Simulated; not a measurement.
# O6H6Y2, r2SCAN: a self-consistent calculation at fixed positions

Program: an electronic-structure code (development build), plane waves with its own PAW datasets. The cell comes from a database entry, at a slightly scaled volume.

## Input

Lengths are in Å, energies in eV and positions fractional. Keys for the starting density, mixing and convergence are left out.

```yaml
crystal:
  lattice:
    - [6.361281, 0.0, 0.0]
    - [-3.180641, 5.509036, 0.0]
    - [0.0, 0.0, 3.600764]
  atoms:
    - { symbol: O, position: [0.3958, 0.3116, 0.25] }
    - { symbol: O, position: [0.0842, 0.3958, 0.75] }
    - { symbol: O, position: [0.6884, 0.0842, 0.25] }
    - { symbol: O, position: [0.6042, 0.6884, 0.75] }
    - { symbol: O, position: [0.9158, 0.6042, 0.25] }
    - { symbol: O, position: [0.3116, 0.9158, 0.75] }
    - { symbol: H, position: [0.258456, 0.143656, 0.25] }
    - { symbol: H, position: [0.1148, 0.258456, 0.75] }
    - { symbol: H, position: [0.856344, 0.1148, 0.25] }
    - { symbol: H, position: [0.741544, 0.856344, 0.75] }
    - { symbol: H, position: [0.8852, 0.741544, 0.25] }
    - { symbol: H, position: [0.143656, 0.8852, 0.75] }
    - { symbol: "Y", position: [0.33333, 0.66667, 0.25] }
    - { symbol: "Y", position: [0.66666, 0.33333, 0.75] }
kpoints:
  mp_grid: { grid: [3, 3, 5], shift: [0.0, 0.0, 0.0] }
magnetization:
  spin_polarized: false
scf:
  occupations: { method: fermi_dirac }
  lower_state_search: "off"
hamiltonian:
  pseudopotentials: { kind: paw }
  xc: r2scan
basis:
  ecutwfc: 500
```

## Result

- Free energy: -11240.2727 eV per cell, -802.8766 eV per atom (its zero depends on the PAW datasets)
- Energy extrapolated to zero smearing: -11240.2727 eV per cell
- Valence electrons: 64
- k-points at the start of the run: 9
- Spin: not polarised

Electrons near each atom are the smooth valence density's integral over a sphere (radii in Å: O 0.95, H 0.66, Y 1.40). The spheres may overlap, only waves up to 11 Å⁻¹ are summed, and the values aren't ionic charges.

| Atom | Electrons |
|---|---|
| O 1 | 5.87 |
| O 2 | 5.87 |
| O 3 | 5.87 |
| O 4 | 5.87 |
| O 5 | 5.87 |
| O 6 | 5.87 |
| H 7 | 1.02 |
| H 8 | 1.02 |
| H 9 | 1.02 |
| H 10 | 1.02 |
| H 11 | 1.02 |
| H 12 | 1.02 |
| Y 13 | 8.73 |
| Y 14 | 8.73 |

Long-wave Fourier components of the smooth valence density, as its integral over the cell times exp(-iG·r), in electrons:

| h k l | d, Å | Re | Im |
|---|---|---|---|
| 1 -1 0 | 5.509 | -9.87 | 0.00 |
| 0 1 0 | 5.509 | -9.87 | 0.00 |
| 1 0 0 | 5.509 | -9.87 | 0.00 |
| 1 -2 0 | 3.181 | -0.13 | 0.00 |
| 2 -1 0 | 3.181 | -0.13 | 0.00 |
| 1 1 0 | 3.181 | -0.13 | 0.00 |
| 0 1 1 | 3.014 | 1.10 | 0.00 |
| 0 1 -1 | 3.014 | -1.10 | 0.00 |
| 1 0 1 | 3.014 | -1.10 | 0.00 |
| 1 0 -1 | 3.014 | 1.10 | 0.00 |
| 1 -1 1 | 3.014 | 1.10 | 0.00 |
| 1 -1 -1 | 3.014 | -1.10 | 0.00 |
| 2 -2 0 | 2.755 | -5.71 | 0.00 |
| 0 2 0 | 2.755 | -5.71 | 0.00 |

This state isn't known to be the ground state.
